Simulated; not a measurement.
# Cs2Cr2Cl6, r2SCAN: a self-consistent calculation at fixed positions

Program: an electronic-structure code (development build), plane waves with its own PAW datasets. The cell is strained, with displaced atoms. It was generated, and needn't be a real material.

## Input

Lengths are in Å, energies in eV and positions fractional. Keys for the starting density, mixing and convergence are left out.

```yaml
crystal:
  lattice:
    - [3.627521, 6.170265, 0.009266]
    - [-3.590007, 6.148607, 0.011504]
    - [-0.00192, 0.010286, 6.051579]
  atoms:
    - { symbol: Cs, position: [0.338039, 0.349664, 0.770659] }
    - { symbol: Cs, position: [0.671919, 0.688145, 0.254471] }
    - { symbol: Cr, position: [0.982515, 0.034933, 0.957541] }
    - { symbol: Cr, position: [0.99771, 0.950098, 0.509382] }
    - { symbol: Cl, position: [0.133116, 0.736185, 0.310194] }
    - { symbol: Cl, position: [0.253577, 0.841187, 0.741768] }
    - { symbol: Cl, position: [0.119726, 0.224456, 0.290506] }
    - { symbol: Cl, position: [0.816161, 0.27628, 0.797865] }
    - { symbol: Cl, position: [0.703603, 0.169894, 0.241558] }
    - { symbol: Cl, position: [0.829644, 0.853127, 0.787616] }
kpoints:
  mp_grid: { grid: [3, 3, 3], shift: [0.0, 0.0, 0.5] }
magnetization:
  spin_polarized: false
scf:
  occupations: { method: fermi_dirac }
  lower_state_search: "off"
hamiltonian:
  pseudopotentials: { kind: paw }
  xc: r2scan
basis:
  ecutwfc: 500
```

## Result

- Free energy: -24646.3987 eV per cell, -2464.6399 eV per atom (its zero depends on the PAW datasets)
- Energy extrapolated to zero smearing: -24646.2300 eV per cell
- Valence electrons: 88
- k-points at the start of the run: 14
- Spin: not polarised

Electrons near each atom are the smooth valence density's integral over a sphere (radii in Å: Cs 1.40, Cr 1.40, Cl 1.28). The spheres may overlap, only waves up to 11 Å⁻¹ are summed, and the values aren't ionic charges.

| Atom | Electrons |
|---|---|
| Cs 1 | 6.69 |
| Cs 2 | 6.68 |
| Cr 3 | 14.34 |
| Cr 4 | 14.38 |
| Cl 5 | 6.79 |
| Cl 6 | 6.49 |
| Cl 7 | 6.21 |
| Cl 8 | 6.80 |
| Cl 9 | 6.28 |
| Cl 10 | 6.33 |

Long-wave Fourier components of the smooth valence density, as its integral over the cell times exp(-iG·r), in electrons:

| h k l | d, Å | Re | Im |
|---|---|---|---|
| 1 0 0 | 6.244 | 30.2 | 3.69 |
| 0 1 0 | 6.211 | 26.9 | 0.45 |
| 1 1 0 | 6.159 | 29.8 | 6.19 |
| 0 0 1 | 6.052 | -0.32 | 4.02 |
| 1 0 1 | 4.348 | 0.93 | 7.94 |
| 1 0 -1 | 4.343 | -4.61 | 3.25 |
| 0 1 1 | 4.339 | 1.08 | -3.47 |
| 0 1 -1 | 4.330 | -1.10 | -12.7 |
| 1 1 1 | 4.324 | -4.33 | 3.40 |
| 1 1 -1 | 4.309 | 4.68 | -11.0 |
| 1 -1 0 | 3.609 | 19.9 | 1.36 |
| 2 1 0 | 3.578 | 21.0 | 2.21 |
| 1 2 0 | 3.560 | 19.4 | 3.62 |
| 2 0 0 | 3.122 | 4.32 | -0.83 |

This state isn't known to be the ground state.
